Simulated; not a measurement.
# Pt3Ti3Ge3, r2SCAN: a self-consistent calculation at fixed positions

Program: an electronic-structure code (development build), plane waves with its own PAW datasets. The cell is a known structure type with other elements put in, then strained and with its atoms displaced. It was generated, and needn't be a real material.

## Input

Lengths are in Å, energies in eV and positions fractional. Keys for the starting density, mixing and convergence are left out.

```yaml
crystal:
  lattice:
    - [6.521356, -0.016316, -0.060507]
    - [-3.274809, 5.719377, 0.016166]
    - [-0.033903, -0.009115, 3.703542]
  atoms:
    - { symbol: Pt, position: [0.216726, 0.962951, 0.510663] }
    - { symbol: Pt, position: [0.766921, 0.743844, 0.435937] }
    - { symbol: Pt, position: [0.034395, 0.28155, 0.477156] }
    - { symbol: Ti, position: [0.611869, 0.006016, 0.008251] }
    - { symbol: Ti, position: [0.415839, 0.468195, 0.967014] }
    - { symbol: Ti, position: [0.056203, 0.633972, 0.036625] }
    - { symbol: Ge, position: [0.344137, 0.688665, 0.484586] }
    - { symbol: Ge, position: [0.709888, 0.371736, 0.460395] }
    - { symbol: Ge, position: [0.009202, 0.001925, 0.951249] }
kpoints:
  mp_grid: { grid: [3, 3, 5], shift: [0.0, 0.5, 0.5] }
magnetization:
  spin_polarized: false
scf:
  occupations: { method: fermi_dirac, width: 0.0744 }
  lower_state_search: "off"
hamiltonian:
  pseudopotentials: { kind: paw }
  xc: r2scan
basis:
  ecutwfc: 500
```

## Result

- Free energy: -58036.6550 eV per cell, -6448.5172 eV per atom (its zero depends on the PAW datasets)
- Energy extrapolated to zero smearing: -58036.6194 eV per cell
- Valence electrons: 132
- k-points at the start of the run: 23
- Spin: not polarised

Electrons near each atom are the smooth valence density's integral over a sphere (radii in Å: Pt 1.40, Ti 1.40, Ge 1.40). The spheres may overlap, only waves up to 11 Å⁻¹ are summed, and the values aren't ionic charges.

| Atom | Electrons |
|---|---|
| Pt 1 | 17.51 |
| Pt 2 | 17.52 |
| Pt 3 | 17.31 |
| Ti 4 | 10.80 |
| Ti 5 | 10.89 |
| Ti 6 | 11.19 |
| Ge 7 | 13.87 |
| Ge 8 | 13.42 |
| Ge 9 | 13.91 |

Long-wave Fourier components of the smooth valence density, as the integral over the cell of the density times exp(-iG·r), in electrons:

| h k l | d, Å | Re | Im |
|---|---|---|---|
| 0 1 0 | 5.711 | 3.95 | 11.5 |
| 1 -1 0 | 5.675 | 6.72 | 1.76 |
| 1 0 0 | 5.651 | 15.3 | -4.16 |
| 0 0 1 | 3.703 | -23.2 | -7.13 |
| 1 -2 0 | 3.295 | 1.19 | -10.2 |
| 1 1 0 | 3.281 | 14.8 | -10.7 |
| 2 -1 0 | 3.260 | 12.9 | 2.07 |
| 1 0 -1 | 3.124 | -9.17 | 0.45 |
| 1 -1 -1 | 3.121 | 4.91 | 1.05 |
| 0 1 -1 | 3.114 | 3.53 | -6.11 |
| 0 1 1 | 3.100 | 10.3 | 4.97 |
| 1 -1 1 | 3.082 | 3.94 | 8.39 |
| 1 0 1 | 3.071 | 4.88 | -0.38 |
| 0 2 0 | 2.856 | 4.05 | 5.71 |

This state isn't known to be the ground state.
